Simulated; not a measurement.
# Li2HgCd, PBE: a self-consistent calculation at fixed positions

Program: an electronic-structure code (development build), plane waves with its own PAW datasets. The cell is a known structure type with other elements put in, then strained and with its atoms displaced. It was generated, and needn't be a real material.

## Input

Lengths are in Å, energies in eV and positions fractional. Keys for the starting density, mixing and convergence are left out.

```yaml
crystal:
  lattice:
    - [3.028547, -0.008466, 0.015799]
    - [-0.008466, 2.969649, -0.017383]
    - [0.039444, -0.043397, 7.468447]
  atoms:
    - { symbol: Li, position: [0.510517, 0.484641, 0.236646] }
    - { symbol: Li, position: [0.544945, 0.470146, 0.763918] }
    - { symbol: Hg, position: [0.965437, 0.97282, 0.002679] }
    - { symbol: Cd, position: [0.944415, 0.928802, 0.509299] }
kpoints:
  mp_grid: { grid: [6, 6, 3], shift: [0.5, 0.5, 0.5] }
magnetization:
  spin_polarized: false
scf:
  occupations: { method: fermi_dirac }
  lower_state_search: "off"
hamiltonian:
  pseudopotentials: { kind: paw }
  xc: pbe
basis:
  ecutwfc: 420
```

## Result

- Free energy: -22478.1525 eV per cell, -5619.5381 eV per atom (its zero depends on the PAW datasets)
- Energy extrapolated to zero smearing: -22478.1307 eV per cell
- Valence electrons: 46
- k-points at the start of the run: 54
- Spin: not polarised

Electrons near each atom are the smooth valence density's integral over a sphere (radii in Å: Li 1.40, Hg 1.40, Cd 1.40). The spheres may overlap, only waves up to 11 Å⁻¹ are summed, and the values aren't ionic charges.

| Atom | Electrons |
|---|---|
| Li 1 | 2.86 |
| Li 2 | 2.91 |
| Hg 3 | 18.69 |
| Cd 4 | 18.79 |

Long-wave Fourier components of the smooth valence density, as its integral over the cell times exp(-iG·r), in electrons:

| h k l | d, Å | Re | Im |
|---|---|---|---|
| 0 0 1 | 7.468 | 0.30 | 0.78 |
| 0 0 2 | 3.734 | 25.6 | -2.27 |
| 1 0 0 | 3.028 | 21.3 | 8.02 |
| 0 1 0 | 2.970 | 20.6 | 7.36 |
| 1 0 1 | 2.817 | -1.43 | -1.21 |
| 1 0 -1 | 2.796 | -0.25 | -2.35 |
| 0 1 -1 | 2.770 | -0.14 | -4.05 |
| 0 1 1 | 2.748 | -0.41 | -3.04 |
| 0 0 3 | 2.489 | -1.93 | 1.50 |
| 1 0 2 | 2.364 | 23.4 | 3.79 |
| 1 0 -2 | 2.340 | 22.2 | 6.78 |
| 0 1 -2 | 2.337 | 21.7 | 8.25 |
| 0 1 2 | 2.311 | 22.7 | 5.24 |
| 1 -1 0 | 2.126 | 21.2 | -1.52 |

This state isn't known to be the ground state.
